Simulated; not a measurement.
# Ag5Sr, LDA with spin-orbit coupling: a self-consistent calculation at fixed positions

Program: an electronic-structure code (development build), plane waves with its own PAW datasets. The cell is a known structure type with other elements put in, at an estimated volume. It was generated, and needn't be a real material.

## Input

Lengths are in Å, energies in eV and positions fractional. Keys for the starting density, mixing and convergence are left out.

```yaml
crystal:
  lattice:
    - [5.582746, 0.0, 0.0]
    - [-2.791373, 4.834804, 0.0]
    - [0.0, 0.0, 4.533541]
  atoms:
    - { symbol: Ag, position: [0.5, 0.0, 0.5] }
    - { symbol: Ag, position: [0.5, 0.5, 0.5] }
    - { symbol: Ag, position: [0.0, 0.5, 0.5] }
    - { symbol: Sr, position: [0.0, 0.0, 0.0] }
    - { symbol: Ag, position: [0.3333, 0.6667, 0.0] }
    - { symbol: Ag, position: [0.6666, 0.3333, 0.0] }
kpoints:
  mp_grid: { grid: [4, 4, 4], shift: [0.0, 0.0, 0.5] }
magnetization:
  noncollinear: true
  spin_orbit: true
scf:
  occupations: { method: fermi_dirac }
hamiltonian:
  pseudopotentials: { kind: paw_fr }
  xc: lda
basis:
  ecutwfc: 420
```

## Result

- Free energy: -40748.0211 eV per cell, -6791.3368 eV per atom (its zero depends on the PAW datasets)
- Energy extrapolated to zero smearing: -40747.9649 eV per cell
- Valence electrons: 105
- k-points at the start of the run: 14
- Spin: spinor wavefunctions, with every site's spin moment under 0.01 μB

Electrons near each atom are the smooth valence density's integral over a sphere (radii in Å: Ag 1.40, Sr 1.40). The spheres may overlap, only waves up to 11 Å⁻¹ are summed, and the values aren't ionic charges.

| Atom | Electrons |
|---|---|
| Ag 1 | 18.18 |
| Ag 2 | 18.17 |
| Ag 3 | 18.17 |
| Sr 4 | 8.01 |
| Ag 5 | 18.17 |
| Ag 6 | 18.17 |

Long-wave Fourier components of the smooth valence density, as its integral over the cell times exp(-iG·r), in electrons:

| h k l | d, Å | Re | Im |
|---|---|---|---|
| 0 1 0 | 4.835 | -25.1 | 0.00 |
| 1 0 0 | 4.835 | -25.2 | -0.01 |
| 1 -1 0 | 4.835 | -25.2 | -0.01 |
| 0 0 1 | 4.534 | -8.96 | 0.00 |
| 0 1 1 | 3.307 | 5.14 | 0.00 |
| 0 1 -1 | 3.307 | 5.14 | 0.00 |
| 1 0 1 | 3.307 | 5.13 | 0.00 |
| 1 0 -1 | 3.307 | 5.13 | 0.00 |
| 1 -1 1 | 3.307 | 5.13 | 0.00 |
| 1 -1 -1 | 3.307 | 5.13 | 0.00 |
| 1 1 0 | 2.791 | 16.1 | 0.01 |
| 1 -2 0 | 2.791 | 16.1 | 0.01 |
| 2 -1 0 | 2.791 | 16.1 | 0.01 |
| 0 2 0 | 2.417 | 24.2 | 0.00 |

This state isn't known to be the ground state.
